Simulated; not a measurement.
# LuAl8Fe4, PBE +U: a self-consistent calculation at fixed positions

Program: an electronic-structure code (development build), plane waves with its own PAW datasets. The cell is strained, with displaced atoms. It was generated, and needn't be a real material.

## Input

Lengths are in Å, energies in eV and positions fractional. Keys for the starting density, mixing and convergence are left out.

```yaml
crystal:
  lattice:
    - [0.005006, 0.000602, 5.015627]
    - [4.348173, -4.33094, 2.511622]
    - [4.33801, 4.325782, -2.502963]
  atoms:
    - { symbol: Lu, position: [0.944177, 0.969633, 0.956968] }
    - { symbol: Al, position: [0.538858, 0.808905, 0.829311] }
    - { symbol: Al, position: [0.390684, 0.163024, 0.76624] }
    - { symbol: Al, position: [0.48198, 0.226178, 0.193079] }
    - { symbol: Al, position: [0.598646, 0.785776, 0.15584] }
    - { symbol: Al, position: [0.024421, 0.328223, 0.341311] }
    - { symbol: Al, position: [0.320411, 0.687001, 0.355496] }
    - { symbol: Al, position: [0.95418, 0.688532, 0.621824] }
    - { symbol: Al, position: [0.681772, 0.377263, 0.693849] }
    - { symbol: Fe, position: [0.493705, 0.983502, 0.513711] }
    - { symbol: Fe, position: [0.492092, 0.552238, 0.985505] }
    - { symbol: Fe, position: [0.020348, 0.024799, 0.481991] }
    - { symbol: Fe, position: [0.017569, 0.528938, 0.028036] }
kpoints:
  mp_grid: { grid: [4, 3, 3], shift: [0.0, 0.0, 0.0] }
magnetization:
  spin_polarized: false
scf:
  occupations: { method: fermi_dirac, width: 0.0125 }
  lower_state_search: "off"
hamiltonian:
  pseudopotentials: { kind: paw }
  xc: pbe
  hubbard:
    projectors: all-electron-ortho-atomic
    sites: [{ species: Fe, l: d, u_eff: 1.1 }]
basis:
  ecutwfc: 420
```

## Result

- Free energy: -36946.4507 eV per cell, -2842.0347 eV per atom (its zero depends on the PAW datasets)
- Energy extrapolated to zero smearing: -36946.4455 eV per cell
- Valence electrons: 113
- k-points at the start of the run: 19
- Spin: not polarised

Electrons near each atom are the smooth valence density's integral over a sphere (radii in Å: Lu 1.40, Al 1.40, Fe 1.40). The spheres may overlap, only waves up to 11 Å⁻¹ are summed, and the values aren't ionic charges.

| Atom | Electrons |
|---|---|
| Lu 1 | 23.27 |
| Al 2 | 3.18 |
| Al 3 | 3.02 |
| Al 4 | 2.26 |
| Al 5 | 3.33 |
| Al 6 | 2.26 |
| Al 7 | 2.37 |
| Al 8 | 2.28 |
| Al 9 | 2.18 |
| Fe 10 | 16.47 |
| Fe 11 | 16.33 |
| Fe 12 | 16.04 |
| Fe 13 | 16.04 |

Eigenvalues of the Hubbard occupation matrices (for one spin):

- Fe 10 3d: 0.64 0.66 0.72 0.78 0.79
- Fe 11 3d: 0.58 0.68 0.75 0.79 0.81
- Fe 12 3d: 0.58 0.63 0.75 0.78 0.80
- Fe 13 3d: 0.59 0.71 0.73 0.73 0.79

Long-wave Fourier components of the smooth valence density, as its integral over the cell times exp(-iG·r), in electrons:

| h k l | d, Å | Re | Im |
|---|---|---|---|
| 0 1 0 | 6.136 | 21.5 | 11.7 |
| 0 0 1 | 6.128 | 20.1 | 4.63 |
| 1 1 0 | 4.347 | 14.5 | 4.13 |
| 0 1 1 | 4.343 | -32.9 | 18.1 |
| 1 0 0 | 4.340 | 15.5 | 2.97 |
| 1 0 -1 | 4.340 | 19.1 | 9.12 |
| 1 1 -1 | 4.339 | 18.4 | 10.6 |
| 0 1 -1 | 4.329 | -29.8 | 4.70 |
| 1 2 0 | 3.073 | 12.7 | 5.40 |
| 1 1 1 | 3.072 | 12.4 | 17.8 |
| 1 -1 -1 | 3.068 | 16.1 | 0.18 |
| 1 2 -1 | 3.068 | 19.0 | 22.4 |
| 0 2 0 | 3.068 | 55.8 | -5.78 |
| 1 0 1 | 3.067 | 11.7 | 4.93 |

This state isn't known to be the ground state.
